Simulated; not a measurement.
# TeClS2Cu3, r2SCAN: a self-consistent calculation at fixed positions

Program: an electronic-structure code (development build), plane waves with its own PAW datasets. The cell is a crystal's, with a point defect. It was generated, and needn't be a real material.

## Input

Lengths are in Å, energies in eV and positions fractional. Keys for the starting density, mixing and convergence are left out.

```yaml
crystal:
  lattice:
    - [3.792288, 2.223732, 3.577829]
    - [-3.697287, 2.106526, 3.548814]
    - [-0.054003, -4.227644, 3.500428]
  atoms:
    - { symbol: Te, position: [0.288595, 0.231998, 0.202285] }
    - { symbol: Cl, position: [0.567798, 0.563706, 0.566252] }
    - { symbol: S, position: [0.951724, 0.968911, 0.45016] }
    - { symbol: S, position: [0.453033, 0.946568, 0.999247] }
    - { symbol: Cu, position: [0.715864, 0.206286, 0.785313], spin: 1.0 }
    - { symbol: Cu, position: [0.73429, 0.705121, 0.233346], spin: 1.0 }
    - { symbol: Cu, position: [0.24164, 0.780099, 0.807529], spin: 1.0 }
kpoints:
  mp_grid: { grid: [3, 4, 4], shift: [0.0, 0.5, 0.0] }
magnetization:
  spin_polarized: true
scf:
  occupations: { method: fermi_dirac }
hamiltonian:
  pseudopotentials: { kind: paw }
  xc: r2scan
total_charge: 1
basis:
  ecutwfc: 500
```

## Result

- Free energy: -29788.2580 eV per cell, -4255.4654 eV per atom (its zero depends on the PAW datasets)
- Energy extrapolated to zero smearing: -29788.1906 eV per cell
- Valence electrons: 91
- k-points at the start of the run: 24
- Spin: collinear
- Total spin moment of the cell: about 0.4 μB

Electrons near each atom are the smooth valence density's integral over a sphere (radii in Å: Te 1.40, Cl 1.28, S 1.32, Cu 1.40). The spheres may overlap, only waves up to 11 Å⁻¹ are summed, and the values aren't ionic charges. The spin moments are the program's own, from other spheres that don't overlap.

| Atom | Electrons | Spin moment, μB |
|---|---|---|
| Te 1 | 14.11 | 0.04 |
| Cl 2 | 6.34 | 0.02 |
| S 3 | 5.08 | 0.02 |
| S 4 | 5.81 | 0.03 |
| Cu 5 | 18.22 | 0.03 |
| Cu 6 | 18.46 | 0.05 |
| Cu 7 | 18.42 | 0.05 |

Long-wave Fourier components of the smooth valence density, as its integral over the cell times exp(-iG·r), in electrons:

| h k l | d, Å | Re | Im |
|---|---|---|---|
| 1 0 0 | 5.617 | -12.9 | 6.42 |
| 0 1 0 | 5.474 | 8.45 | 8.50 |
| 0 0 1 | 5.430 | 10.4 | 4.15 |
| 1 1 0 | 4.124 | 7.47 | -3.04 |
| 0 1 1 | 4.094 | 10.4 | 6.72 |
| 1 0 1 | 4.074 | 0.05 | -9.19 |
| 1 0 -1 | 3.753 | -8.93 | -6.31 |
| 1 -1 0 | 3.743 | -0.83 | -9.08 |
| 0 1 -1 | 3.653 | 1.02 | -7.99 |
| 1 1 1 | 3.542 | -12.0 | 52.3 |
| 1 -1 -1 | 3.115 | -9.62 | 47.9 |
| 1 1 -1 | 3.076 | 4.67 | -48.8 |
| 1 -1 1 | 3.049 | -15.7 | -51.9 |
| 2 0 0 | 2.808 | -42.7 | -5.87 |

This state isn't known to be the ground state.
